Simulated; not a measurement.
# Sr2IrO4, a composed functional: a self-consistent calculation at fixed positions

Program: an electronic-structure code (development build), plane waves with its own PAW datasets. The cell is a known structure type with other elements put in, at an estimated volume. It was generated, and needn't be a real material.

## Input

Lengths are in Å, energies in eV and positions fractional. Keys for the starting density, mixing and convergence are left out.

```yaml
crystal:
  lattice:
    - [0.0, 3.890109, 0.0]
    - [3.890109, 0.0, 0.0]
    - [1.945054, 1.945054, -6.413646]
  atoms:
    - { symbol: Sr, position: [0.14684, 0.14684, 0.70632] }
    - { symbol: Sr, position: [0.85316, 0.85316, 0.29368] }
    - { symbol: Ir, position: [0.5, 0.5, 0.0] }
    - { symbol: O, position: [0.5, 0.0, 0.0] }
    - { symbol: O, position: [0.0, 0.5, 0.0] }
    - { symbol: O, position: [0.3381, 0.3381, 0.3238] }
    - { symbol: O, position: [0.6619, 0.6619, 0.6762] }
kpoints:
  mp_grid: { grid: [5, 5, 3], shift: [0.0, 0.0, 0.0] }
magnetization:
  spin_polarized: false
scf:
  occupations: { method: fermi_dirac }
  lower_state_search: "off"
hamiltonian:
  pseudopotentials: { kind: paw }
  xc: { exchange: { b88: 0.45, rpw86: 0.55 }, correlation: vwn5 }
basis:
  ecutwfc: 420
```

## Result

- Free energy: -21634.8662 eV per cell, -3090.6952 eV per atom (its zero depends on the PAW datasets)
- Energy extrapolated to zero smearing: -21634.8015 eV per cell
- Valence electrons: 61
- k-points at the start of the run: 24
- Spin: not polarised

Electrons near each atom are the smooth valence density's integral over a sphere (radii in Å: Sr 1.40, Ir 1.40, O 0.95). The spheres may overlap, only waves up to 11 Å⁻¹ are summed, and the values aren't ionic charges.

| Atom | Electrons |
|---|---|
| Sr 1 | 8.09 |
| Sr 2 | 8.09 |
| Ir 3 | 16.60 |
| O 4 | 5.86 |
| O 5 | 5.86 |
| O 6 | 5.69 |
| O 7 | 5.69 |

Long-wave Fourier components of the smooth valence density, as its integral over the cell times exp(-iG·r), in electrons:

| h k l | d, Å | Re | Im |
|---|---|---|---|
| 0 0 1 | 6.414 | 16.6 | 0.00 |
| 0 1 0 | 3.723 | -9.96 | 0.00 |
| 0 1 1 | 3.723 | -9.96 | 0.00 |
| 1 0 0 | 3.723 | -9.96 | 0.00 |
| 1 0 1 | 3.723 | -9.96 | 0.00 |
| 0 0 2 | 3.207 | 5.42 | 0.00 |
| 0 1 2 | 2.877 | -8.74 | 0.00 |
| 0 1 -1 | 2.877 | -8.74 | 0.00 |
| 1 0 2 | 2.877 | -8.74 | 0.00 |
| 1 0 -1 | 2.877 | -8.74 | 0.00 |
| 1 1 1 | 2.751 | 17.4 | 0.00 |
| 1 -1 0 | 2.751 | 17.4 | 0.00 |
| 1 1 0 | 2.528 | -5.49 | 0.00 |
| 1 1 2 | 2.528 | -5.49 | 0.00 |

This state isn't known to be the ground state.
